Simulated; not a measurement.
# Sr4Sn4H4Ga3W, a composed functional: a self-consistent calculation at fixed positions

Program: an electronic-structure code (development build), plane waves with its own PAW datasets. The cell is a crystal's, with a point defect. It was generated, and needn't be a real material.

## Input

Lengths are in Å, energies in eV and positions fractional. Keys for the starting density, mixing and convergence are left out.

```yaml
crystal:
  lattice:
    - [2.19425, 4.016626, -5.269388]
    - [-4.580361, 7.91631, -0.170298]
    - [4.54666, -0.133314, 5.237977]
  atoms:
    - { symbol: Sr, position: [0.001379, 0.005006, 0.972641] }
    - { symbol: Sr, position: [0.974967, 0.534931, 0.003347] }
    - { symbol: Sr, position: [0.493495, 0.251423, 0.504978] }
    - { symbol: Sr, position: [0.517957, 0.729885, 0.474796] }
    - { symbol: Sn, position: [0.464412, 0.118608, 0.89826] }
    - { symbol: Sn, position: [0.459133, 0.613172, 0.883756] }
    - { symbol: Sn, position: [0.949986, 0.369502, 0.406852] }
    - { symbol: Sn, position: [0.969296, 0.861052, 0.386753] }
    - { symbol: H, position: [0.379252, 0.489942, 0.331057] }
    - { symbol: H, position: [0.360405, 0.986966, 0.31972] }
    - { symbol: H, position: [0.839161, 0.262693, 0.791512] }
    - { symbol: H, position: [0.899779, 0.740501, 0.865847] }
    - { symbol: Ga, position: [0.003942, 0.146585, 0.640691] }
    - { symbol: Ga, position: [0.000543, 0.652293, 0.625709] }
    - { symbol: Ga, position: [0.561061, 0.394574, 0.131289] }
    - { symbol: W, position: [0.519456, 0.88831, 0.15171] }
kpoints:
  mp_grid: { grid: [3, 2, 3], shift: [0.5, 0.5, 0.0] }
magnetization:
  spin_polarized: false
scf:
  occupations: { method: fermi_dirac }
  lower_state_search: "off"
hamiltonian:
  pseudopotentials: { kind: paw }
  xc: { exchange: b88, correlation: lyp }
basis:
  ecutwfc: 420
```

## Result

- Free energy: -60242.0643 eV per cell, -3765.1290 eV per atom (its zero depends on the PAW datasets)
- Energy extrapolated to zero smearing: -60241.9412 eV per cell
- Valence electrons: 153
- k-points at the start of the run: 9
- Spin: not polarised

Electrons near each atom are the smooth valence density's integral over a sphere (radii in Å: Sr 1.40, Sn 1.40, H 0.66, Ga 1.40, W 1.40). The spheres may overlap, only waves up to 11 Å⁻¹ are summed, and the values aren't ionic charges.

| Atom | Electrons |
|---|---|
| Sr 1 | 8.04 |
| Sr 2 | 8.04 |
| Sr 3 | 8.03 |
| Sr 4 | 8.09 |
| Sn 5 | 12.33 |
| Sn 6 | 12.43 |
| Sn 7 | 12.42 |
| Sn 8 | 12.37 |
| H 9 | 0.64 |
| H 10 | 0.74 |
| H 11 | 0.69 |
| H 12 | 0.67 |
| Ga 13 | 12.14 |
| Ga 14 | 12.08 |
| Ga 15 | 12.07 |
| W 16 | 12.41 |

Long-wave Fourier components of the smooth valence density, as its integral over the cell times exp(-iG·r), in electrons:

| h k l | d, Å | Re | Im |
|---|---|---|---|
| 0 1 0 | 8.257 | -1.46 | 2.70 |
| 1 0 0 | 6.257 | 0.45 | 7.51 |
| 0 0 1 | 6.209 | -1.45 | -0.13 |
| 1 1 0 | 5.739 | 2.75 | -2.54 |
| 0 1 -1 | 5.731 | -2.20 | -0.02 |
| 1 1 -1 | 5.632 | 4.61 | -1.78 |
| 1 0 -1 | 5.208 | -42.6 | -13.4 |
| 1 -1 0 | 4.470 | 0.02 | -6.61 |
| 0 1 1 | 4.438 | 4.30 | 0.61 |
| 1 2 -1 | 4.244 | -1.38 | -3.32 |
| 0 2 0 | 4.129 | -2.76 | -4.45 |
| 0 2 -1 | 3.944 | -22.1 | -1.65 |
| 1 2 0 | 3.937 | -8.09 | -3.28 |
| 1 0 1 | 3.890 | -23.4 | 7.01 |

This state isn't known to be the ground state.
